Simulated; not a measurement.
# Lu2Br4, r2SCAN: a self-consistent calculation at fixed positions

Program: an electronic-structure code (development build), plane waves with its own PAW datasets. The cell is a known structure type with other elements put in, then strained and with its atoms displaced. It was generated, and needn't be a real material.

## Input

Lengths are in Å, energies in eV and positions fractional. Keys for the starting density, mixing and convergence are left out.

```yaml
crystal:
  lattice:
    - [-0.000575, 4.558237, 4.559456]
    - [4.55886, -0.001281, 4.560162]
    - [4.558192, 4.558275, -0.000613]
  atoms:
    - { symbol: Lu, position: [0.970555, 0.026586, 0.029552] }
    - { symbol: Lu, position: [0.200903, 0.286053, 0.298894] }
    - { symbol: Br, position: [0.635972, 0.623248, 0.616955] }
    - { symbol: Br, position: [0.128119, 0.643036, 0.622413] }
    - { symbol: Br, position: [0.608778, 0.618343, 0.113332] }
    - { symbol: Br, position: [0.621519, 0.094112, 0.659283] }
kpoints:
  mp_grid: { grid: [4, 4, 4], shift: [0.0, 0.0, 0.0] }
magnetization:
  spin_polarized: false
scf:
  occupations: { method: fermi_dirac }
  lower_state_search: "off"
hamiltonian:
  pseudopotentials: { kind: paw }
  xc: r2scan
basis:
  ecutwfc: 500
```

## Result

- Free energy: -40658.7338 eV per cell, -6776.4556 eV per atom (its zero depends on the PAW datasets)
- Energy extrapolated to zero smearing: -40658.6032 eV per cell
- Valence electrons: 78
- k-points at the start of the run: 36
- Spin: not polarised

Electrons near each atom are the smooth valence density's integral over a sphere (radii in Å: Lu 1.40, Br 1.40). The spheres may overlap, only waves up to 11 Å⁻¹ are summed, and the values aren't ionic charges.

| Atom | Electrons |
|---|---|
| Lu 1 | 22.43 |
| Lu 2 | 22.44 |
| Br 3 | 6.02 |
| Br 4 | 6.02 |
| Br 5 | 6.02 |
| Br 6 | 6.02 |

Long-wave Fourier components of the smooth valence density, as its integral over the cell times exp(-iG·r), in electrons:

| h k l | d, Å | Re | Im |
|---|---|---|---|
| 0 1 0 | 5.266 | 9.43 | -15.7 |
| 0 0 1 | 5.265 | 7.69 | -15.8 |
| 1 0 0 | 5.264 | 19.5 | -9.08 |
| 1 1 1 | 5.264 | 18.6 | 9.28 |
| 1 1 0 | 4.560 | 0.12 | -1.42 |
| 1 0 1 | 4.559 | -1.83 | -0.03 |
| 0 1 1 | 4.559 | 1.00 | 3.37 |
| 0 1 -1 | 3.224 | 35.5 | -0.04 |
| 1 2 1 | 3.224 | 32.5 | -14.1 |
| 1 -1 0 | 3.224 | 31.9 | 15.3 |
| 1 0 -1 | 3.224 | 30.8 | 17.0 |
| 2 1 1 | 3.224 | 35.3 | 3.62 |
| 1 1 2 | 3.223 | 31.8 | -17.3 |
| 1 2 0 | 2.750 | 20.3 | 18.2 |

This state isn't known to be the ground state.
